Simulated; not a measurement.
# Mn2O4, r2SCAN: a self-consistent calculation at fixed positions

Program: an electronic-structure code (development build), plane waves with its own PAW datasets. The cell is strained, with displaced atoms. It was generated, and needn't be a real material.

## Input

Lengths are in Å, energies in eV and positions fractional. Keys for the starting density, mixing and convergence are left out.

```yaml
crystal:
  lattice:
    - [4.344825, 0.07984, 0.042309]
    - [0.07984, 4.34947, -0.037453]
    - [0.027597, -0.024429, 2.889311]
  atoms:
    - { symbol: Mn, position: [0.992349, 0.005069, 0.019707], spin: 4.5 }
    - { symbol: Mn, position: [0.49912, 0.515031, 0.500869], spin: -4.5 }
    - { symbol: O, position: [0.294954, 0.334373, 0.000112] }
    - { symbol: O, position: [0.18095, 0.800836, 0.489381] }
    - { symbol: O, position: [0.700181, 0.712311, 0.979813] }
    - { symbol: O, position: [0.808635, 0.212104, 0.491423] }
kpoints:
  mp_grid: { grid: [4, 4, 6], shift: [0.0, 0.5, 0.0] }
magnetization:
  spin_polarized: true
scf:
  occupations: { method: fermi_dirac, width: 0.0101 }
hamiltonian:
  pseudopotentials: { kind: paw }
  xc: r2scan
basis:
  ecutwfc: 500
```

## Result

- Free energy: -10083.6880 eV per cell, -1680.6147 eV per atom (its zero depends on the PAW datasets)
- Energy extrapolated to zero smearing: -10083.6880 eV per cell
- Valence electrons: 54
- k-points at the start of the run: 48
- Spin: collinear
- Total spin moment of the cell: about 0.0 μB

Electrons near each atom are the smooth valence density's integral over a sphere (radii in Å: Mn 1.40, O 0.95). The spheres may overlap, only waves up to 11 Å⁻¹ are summed, and the values aren't ionic charges. The spin moments are the program's own, from other spheres that don't overlap.

| Atom | Electrons | Spin moment, μB |
|---|---|---|
| Mn 1 | 16.04 | 2.31 |
| Mn 2 | 16.03 | -2.35 |
| O 3 | 5.75 | -0.04 |
| O 4 | 5.83 | 0.04 |
| O 5 | 5.79 | -0.03 |
| O 6 | 5.82 | 0.04 |

Long-wave Fourier components of the smooth valence density, as its integral over the cell times exp(-iG·r), in electrons:

| h k l | d, Å | Re | Im |
|---|---|---|---|
| 0 1 0 | 4.347 | -0.96 | 1.21 |
| 1 0 0 | 4.342 | 1.00 | 0.59 |
| 1 1 0 | 3.130 | 22.7 | 0.13 |
| 1 -1 0 | 3.017 | 22.0 | 2.74 |
| 0 0 1 | 2.889 | -0.10 | -1.16 |
| 1 0 1 | 2.427 | 11.9 | -1.15 |
| 0 1 -1 | 2.426 | 13.1 | 0.75 |
| 0 1 1 | 2.386 | 12.0 | -1.98 |
| 1 0 -1 | 2.383 | 12.6 | 1.76 |
| 0 2 0 | 2.173 | 5.65 | -0.16 |
| 2 0 0 | 2.171 | 5.88 | 0.39 |
| 1 1 1 | 2.124 | -11.4 | -0.12 |
| 1 1 -1 | 2.121 | -11.8 | 3.27 |
| 1 -1 1 | 2.114 | 11.4 | 1.06 |

This state isn't known to be the ground state.
